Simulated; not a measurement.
# KCrSe6Cs2, PBE: a self-consistent calculation at fixed positions

Program: an electronic-structure code (development build), plane waves with its own PAW datasets. The cell is a known structure type with other elements put in, then strained and with its atoms displaced. It was generated, and needn't be a real material.

## Input

Lengths are in Å, energies in eV and positions fractional. Keys for the starting density, mixing and convergence are left out.

```yaml
crystal:
  lattice:
    - [-0.067029, 5.032958, 5.079946]
    - [5.029753, -0.030685, 5.043602]
    - [5.062012, 5.028873, -0.062944]
  atoms:
    - { symbol: K, position: [0.494017, 0.493232, 0.507378] }
    - { symbol: Cr, position: [0.998736, 0.003256, 0.999324] }
    - { symbol: Se, position: [0.783181, 0.20724, 0.21363] }
    - { symbol: Se, position: [0.203464, 0.801179, 0.215155] }
    - { symbol: Se, position: [0.221605, 0.772382, 0.791692] }
    - { symbol: Se, position: [0.775242, 0.238391, 0.780518] }
    - { symbol: Se, position: [0.202673, 0.207762, 0.804602] }
    - { symbol: Se, position: [0.777084, 0.776404, 0.230432] }
    - { symbol: Cs, position: [0.244892, 0.253765, 0.252302] }
    - { symbol: Cs, position: [0.739121, 0.759456, 0.743142] }
kpoints:
  mp_grid: { grid: [3, 3, 3], shift: [0.5, 0.0, 0.0] }
magnetization:
  spin_polarized: false
scf:
  occupations: { method: fermi_dirac }
  lower_state_search: "off"
hamiltonian:
  pseudopotentials: { kind: paw }
  xc: pbe
basis:
  ecutwfc: 420
```

## Result

- Free energy: -49072.0475 eV per cell, -4907.2047 eV per atom (its zero depends on the PAW datasets)
- Energy extrapolated to zero smearing: -49071.8120 eV per cell
- Valence electrons: 137
- k-points at the start of the run: 14
- Spin: not polarised

Electrons near each atom are the smooth valence density's integral over a sphere (radii in Å: K 1.40, Cr 1.40, Se 1.40, Cs 1.40). The spheres may overlap, only waves up to 11 Å⁻¹ are summed, and the values aren't ionic charges.

| Atom | Electrons |
|---|---|
| K 1 | 8.03 |
| Cr 2 | 15.10 |
| Se 3 | 15.16 |
| Se 4 | 15.17 |
| Se 5 | 15.06 |
| Se 6 | 15.06 |
| Se 7 | 15.22 |
| Se 8 | 15.01 |
| Cs 9 | 6.72 |
| Cs 10 | 6.72 |

Long-wave Fourier components of the smooth valence density, as its integral over the cell times exp(-iG·r), in electrons:

| h k l | d, Å | Re | Im |
|---|---|---|---|
| 1 0 0 | 5.899 | 23.1 | 0.62 |
| 0 0 1 | 5.892 | 23.9 | -0.34 |
| 0 1 0 | 5.843 | 22.6 | -0.54 |
| 1 1 1 | 5.796 | 25.2 | -0.25 |
| 1 1 0 | 5.093 | 37.5 | -2.71 |
| 0 1 1 | 5.079 | 37.3 | -5.78 |
| 1 0 1 | 5.046 | 37.2 | -4.83 |
| 1 0 -1 | 3.632 | 5.47 | -1.68 |
| 0 1 -1 | 3.594 | 4.88 | 1.35 |
| 1 -1 0 | 3.592 | 4.66 | -1.10 |
| 2 1 1 | 3.575 | 5.01 | -0.51 |
| 1 1 2 | 3.567 | 5.22 | -2.03 |
| 1 2 1 | 3.561 | 4.59 | -7.27 |
| 1 1 -1 | 3.087 | 0.04 | -3.86 |

This state isn't known to be the ground state.
